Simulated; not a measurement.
# O4Cl2Cd2Bi2, BLYP: a self-consistent calculation at fixed positions

Program: an electronic-structure code (development build), plane waves with its own PAW datasets. The cell is strained, with displaced atoms. It was generated, and needn't be a real material.

## Input

Lengths are in Å, energies in eV and positions fractional. Keys for the starting density, mixing and convergence are left out.

```yaml
crystal:
  lattice:
    - [7.483324, -0.063766, 0.079874]
    - [-0.034789, 4.061926, 0.032035]
    - [-1.131887, 0.056122, 5.800446]
  atoms:
    - { symbol: O, position: [0.856073, 0.275785, 0.51473] }
    - { symbol: O, position: [0.146834, 0.767187, 0.498109] }
    - { symbol: O, position: [0.401225, 0.276399, 0.570166] }
    - { symbol: O, position: [0.596252, 0.800625, 0.425749] }
    - { symbol: Cl, position: [0.794046, 0.717167, 0.037143] }
    - { symbol: Cl, position: [0.152477, 0.293924, 0.929606] }
    - { symbol: Cd, position: [0.903852, 0.729788, 0.645284] }
    - { symbol: Cd, position: [0.092832, 0.294487, 0.317188] }
    - { symbol: Bi, position: [0.611734, 0.278117, 0.335221] }
    - { symbol: Bi, position: [0.398547, 0.733274, 0.673204] }
kpoints:
  mp_grid: { grid: [3, 5, 3], shift: [0.0, 0.0, 0.0] }
magnetization:
  spin_polarized: false
scf:
  occupations: { method: gaussian, width: 0.1107 }
  lower_state_search: "off"
hamiltonian:
  pseudopotentials: { kind: paw }
  xc: blyp
basis:
  ecutwfc: 420
```

## Result

- Free energy: -45836.1629 eV per cell, -4583.6163 eV per atom (its zero depends on the PAW datasets)
- Energy extrapolated to zero smearing: -45836.1629 eV per cell
- Valence electrons: 108
- k-points at the start of the run: 23
- Spin: not polarised

Electrons near each atom are the smooth valence density's integral over a sphere (radii in Å: O 0.95, Cl 1.28, Cd 1.40, Bi 1.40). The spheres may overlap, only waves up to 11 Å⁻¹ are summed, and the values aren't ionic charges.

| Atom | Electrons |
|---|---|
| O 1 | 5.82 |
| O 2 | 5.76 |
| O 3 | 5.80 |
| O 4 | 5.80 |
| Cl 5 | 6.25 |
| Cl 6 | 6.27 |
| Cd 7 | 18.88 |
| Cd 8 | 18.71 |
| Bi 9 | 13.19 |
| Bi 10 | 13.15 |

Long-wave Fourier components of the smooth valence density, as its integral over the cell times exp(-iG·r), in electrons:

| h k l | d, Å | Re | Im |
|---|---|---|---|
| 1 0 0 | 7.360 | 13.0 | 1.75 |
| 0 0 1 | 5.812 | -40.0 | -0.33 |
| 1 0 -1 | 5.024 | -1.66 | -0.31 |
| 1 0 1 | 4.206 | 0.62 | -2.33 |
| 0 1 0 | 4.061 | -11.0 | 0.55 |
| 2 0 0 | 3.680 | 11.2 | -1.80 |
| 1 -1 0 | 3.577 | 5.61 | 2.50 |
| 1 1 0 | 3.535 | -14.9 | -0.29 |
| 2 0 -1 | 3.399 | 27.7 | -3.73 |
| 0 1 1 | 3.354 | -30.2 | -0.81 |
| 0 1 -1 | 3.304 | 33.3 | -3.59 |
| 1 -1 -1 | 3.195 | -3.58 | 1.60 |
| 1 1 -1 | 3.123 | 3.93 | -5.70 |
| 1 1 1 | 2.927 | -12.3 | -1.38 |

This state isn't known to be the ground state.
